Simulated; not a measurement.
# F6Br2, PBE: a self-consistent calculation at fixed positions

Program: an electronic-structure code (development build), plane waves with its own PAW datasets. The cell is strained, with displaced atoms. It was generated, and needn't be a real material.

## Input

Lengths are in Å, energies in eV and positions fractional. Keys for the starting density, mixing and convergence are left out.

```yaml
crystal:
  lattice:
    - [2.596243, 3.561941, 0.005624]
    - [2.60771, -3.570284, 0.000532]
    - [-0.007671, -0.004617, -6.488795]
  atoms:
    - { symbol: F, position: [0.118996, 0.883889, 0.025289] }
    - { symbol: F, position: [0.886135, 0.11696, 0.53488] }
    - { symbol: F, position: [0.564784, 0.435626, 0.790177] }
    - { symbol: F, position: [0.43932, 0.566876, 0.288862] }
    - { symbol: F, position: [0.25091, 0.757919, 0.699083] }
    - { symbol: F, position: [0.748138, 0.23188, 0.196697] }
    - { symbol: Br, position: [0.347312, 0.670182, 0.931364] }
    - { symbol: Br, position: [0.659228, 0.355834, 0.422672] }
kpoints:
  mp_grid: { grid: [4, 4, 3], shift: [0.0, 0.0, 0.0] }
magnetization:
  spin_polarized: false
scf:
  occupations: { method: fermi_dirac, width: 0.0194 }
  lower_state_search: "off"
hamiltonian:
  pseudopotentials: { kind: paw }
  xc: pbe
basis:
  ecutwfc: 420
```

## Result

- Free energy: -10405.8038 eV per cell, -1300.7255 eV per atom (its zero depends on the PAW datasets)
- Energy extrapolated to zero smearing: -10405.8038 eV per cell
- Valence electrons: 56
- k-points at the start of the run: 26
- Spin: not polarised

Electrons near each atom are the smooth valence density's integral over a sphere (radii in Å: F 0.96, Br 1.40). The spheres may overlap, only waves up to 11 Å⁻¹ are summed, and the values aren't ionic charges.

| Atom | Electrons |
|---|---|
| F 1 | 6.78 |
| F 2 | 6.70 |
| F 3 | 6.71 |
| F 4 | 6.76 |
| F 5 | 6.79 |
| F 6 | 6.78 |
| Br 7 | 7.77 |
| Br 8 | 7.54 |

Long-wave Fourier components of the smooth valence density, as its integral over the cell times exp(-iG·r), in electrons:

| h k l | d, Å | Re | Im |
|---|---|---|---|
| 0 0 1 | 6.489 | 0.32 | 0.20 |
| 0 1 0 | 4.210 | -5.50 | 0.39 |
| 1 0 0 | 4.197 | -6.74 | 0.12 |
| 1 -1 0 | 3.566 | -4.71 | 0.15 |
| 0 1 -1 | 3.534 | 7.69 | 7.54 |
| 0 1 1 | 3.530 | -6.78 | 7.83 |
| 1 0 -1 | 3.529 | -7.78 | -8.08 |
| 1 0 1 | 3.520 | 7.17 | -7.28 |
| 0 0 2 | 3.244 | -4.53 | -0.89 |
| 1 -1 -1 | 3.127 | -4.69 | -7.67 |
| 1 -1 1 | 3.123 | 3.70 | -7.87 |
| 1 1 0 | 2.602 | 32.9 | -0.37 |
| 0 1 -2 | 2.571 | 13.3 | 9.29 |
| 1 0 -2 | 2.570 | 13.3 | 8.24 |

This state isn't known to be the ground state.
